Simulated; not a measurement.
# Ir2Sn4, a composed functional: a self-consistent calculation at fixed positions

Program: an electronic-structure code (development build), plane waves with its own PAW datasets. The cell is strained, with displaced atoms. It was generated, and needn't be a real material.

## Input

Lengths are in Å, energies in eV and positions fractional. Keys for the starting density, mixing and convergence are left out.

```yaml
crystal:
  lattice:
    - [-3.284966, 6.532381, 3.430382]
    - [3.311894, 0.128431, 3.200447]
    - [3.351383, 3.254928, 0.088942]
  atoms:
    - { symbol: Ir, position: [0.994475, 0.982222, 0.013309] }
    - { symbol: Ir, position: [0.502929, 0.527129, 0.984244] }
    - { symbol: Sn, position: [0.119306, 0.385893, 0.247365] }
    - { symbol: Sn, position: [0.624351, 0.876, 0.278327] }
    - { symbol: Sn, position: [0.373009, 0.102474, 0.771385] }
    - { symbol: Sn, position: [0.875144, 0.642758, 0.742403] }
kpoints:
  mp_grid: { grid: [3, 5, 5], shift: [0.0, 0.5, 0.5] }
magnetization:
  spin_polarized: false
scf:
  occupations: { method: fermi_dirac }
  lower_state_search: "off"
hamiltonian:
  pseudopotentials: { kind: paw }
  xc: { exchange: { rpw86: 0.83, b88: 0.17 }, correlation: pbe }
basis:
  ecutwfc: 420
```

## Result

- Free energy: -48286.7776 eV per cell, -8047.7963 eV per atom (its zero depends on the PAW datasets)
- Energy extrapolated to zero smearing: -48286.7382 eV per cell
- Valence electrons: 90
- k-points at the start of the run: 38
- Spin: not polarised

Electrons near each atom are the smooth valence density's integral over a sphere (radii in Å: Ir 1.40, Sn 1.40). The spheres may overlap, only waves up to 11 Å⁻¹ are summed, and the values aren't ionic charges.

| Atom | Electrons |
|---|---|
| Ir 1 | 16.02 |
| Ir 2 | 16.03 |
| Sn 3 | 12.29 |
| Sn 4 | 12.31 |
| Sn 5 | 12.29 |
| Sn 6 | 12.30 |

Long-wave Fourier components of the smooth valence density, as its integral over the cell times exp(-iG·r), in electrons:

| h k l | d, Å | Re | Im |
|---|---|---|---|
| 1 0 0 | 7.655 | 0.39 | 1.00 |
| 0 1 1 | 4.018 | -1.49 | 0.95 |
| 1 0 1 | 3.849 | 0.28 | -4.37 |
| 1 1 1 | 3.848 | 25.8 | -0.46 |
| 2 0 0 | 3.827 | 24.9 | 0.42 |
| 0 1 0 | 3.804 | 1.39 | 5.64 |
| 0 0 1 | 3.705 | 23.0 | 0.26 |
| 1 -1 0 | 3.646 | 22.2 | 0.97 |
| 1 -1 -1 | 3.325 | -13.2 | -2.38 |
| 2 0 1 | 3.223 | -13.0 | 1.76 |
| 1 1 0 | 3.209 | -13.3 | -0.50 |
| 2 1 1 | 3.053 | -1.62 | 2.76 |
| 1 0 -1 | 2.983 | -0.04 | 0.40 |
| 2 -1 0 | 2.943 | 0.61 | 0.13 |

This state isn't known to be the ground state.
